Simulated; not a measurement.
# Lu2Na2S4, B3LYP: a self-consistent calculation at fixed positions

Program: an electronic-structure code (development build), plane waves with its own PAW datasets. The cell is strained, with displaced atoms. It was generated, and needn't be a real material.

## Input

Lengths are in Å, energies in eV and positions fractional. Keys for the starting density, mixing and convergence are left out.

```yaml
crystal:
  lattice:
    - [5.948429, 3.461175, 0.180988]
    - [-1.961452, 3.424182, -0.059768]
    - [0.19403, -2.288124, 6.706335]
  atoms:
    - { symbol: Lu, position: [0.305585, 0.739674, 0.472099] }
    - { symbol: Lu, position: [0.773963, 0.20553, 0.499658] }
    - { symbol: Na, position: [0.008793, 0.992471, 0.995347] }
    - { symbol: Na, position: [0.445477, 0.378644, 0.002409] }
    - { symbol: S, position: [0.106556, 0.42632, 0.730609] }
    - { symbol: S, position: [0.599327, 0.831824, 0.726227] }
    - { symbol: S, position: [0.389362, 0.181015, 0.265586] }
    - { symbol: S, position: [0.88083, 0.663619, 0.262105] }
kpoints:
  mp_grid: { grid: [2, 3, 2], shift: [0, 0, 0] }
magnetization:
  spin_polarized: false
scf:
  occupations: { method: fermi_dirac, width: 0.0702 }
hamiltonian:
  pseudopotentials: { kind: paw }
  xc: b3lyp
basis:
  ecutwfc: 420
```

## Result

The hybrid ran on the mesh above. Its free energy and density were then corrected to a 3×5×3 mesh, by adding the change that a BLYP run showed between the two meshes.

- Free energy: -36110.3101 eV per cell, -4513.7888 eV per atom (its zero depends on the PAW datasets)
- Valence electrons: 92
- k-points at the start of the run: 8
- Spin: not polarised

Electrons near each atom are the smooth valence density's integral over a sphere (radii in Å: Lu 1.40, Na 1.40, S 1.32). The spheres may overlap, only waves up to 11 Å⁻¹ are summed, and the values aren't ionic charges.

| Atom | Electrons |
|---|---|
| Lu 1 | 22.94 |
| Lu 2 | 22.82 |
| Na 3 | 8.30 |
| Na 4 | 8.44 |
| S 5 | 5.39 |
| S 6 | 5.45 |
| S 7 | 5.60 |
| S 8 | 5.43 |

Long-wave Fourier components of the smooth valence density, as its integral over the cell times exp(-iG·r), in electrons:

| h k l | d, Å | Re | Im |
|---|---|---|---|
| 1 0 0 | 6.837 | -4.14 | -2.07 |
| 0 0 1 | 6.697 | -30.8 | -3.86 |
| 1 0 -1 | 5.093 | 7.66 | -6.02 |
| 1 0 1 | 4.526 | 1.55 | -2.67 |
| 0 1 -1 | 3.816 | -3.41 | -4.63 |
| 0 1 0 | 3.753 | 4.15 | -2.54 |
| 2 0 0 | 3.418 | -16.5 | 21.2 |
| 1 1 -1 | 3.384 | -26.2 | 11.8 |
| 0 0 2 | 3.349 | 36.6 | 5.92 |
| 1 -1 0 | 3.333 | -19.3 | 11.2 |
| 1 -1 1 | 3.282 | 35.0 | -18.0 |
| 1 1 0 | 3.249 | 33.3 | 4.94 |
| 2 0 -1 | 3.201 | 28.3 | -16.2 |
| 1 0 -2 | 3.157 | -8.29 | 0.65 |

This state isn't known to be the ground state.
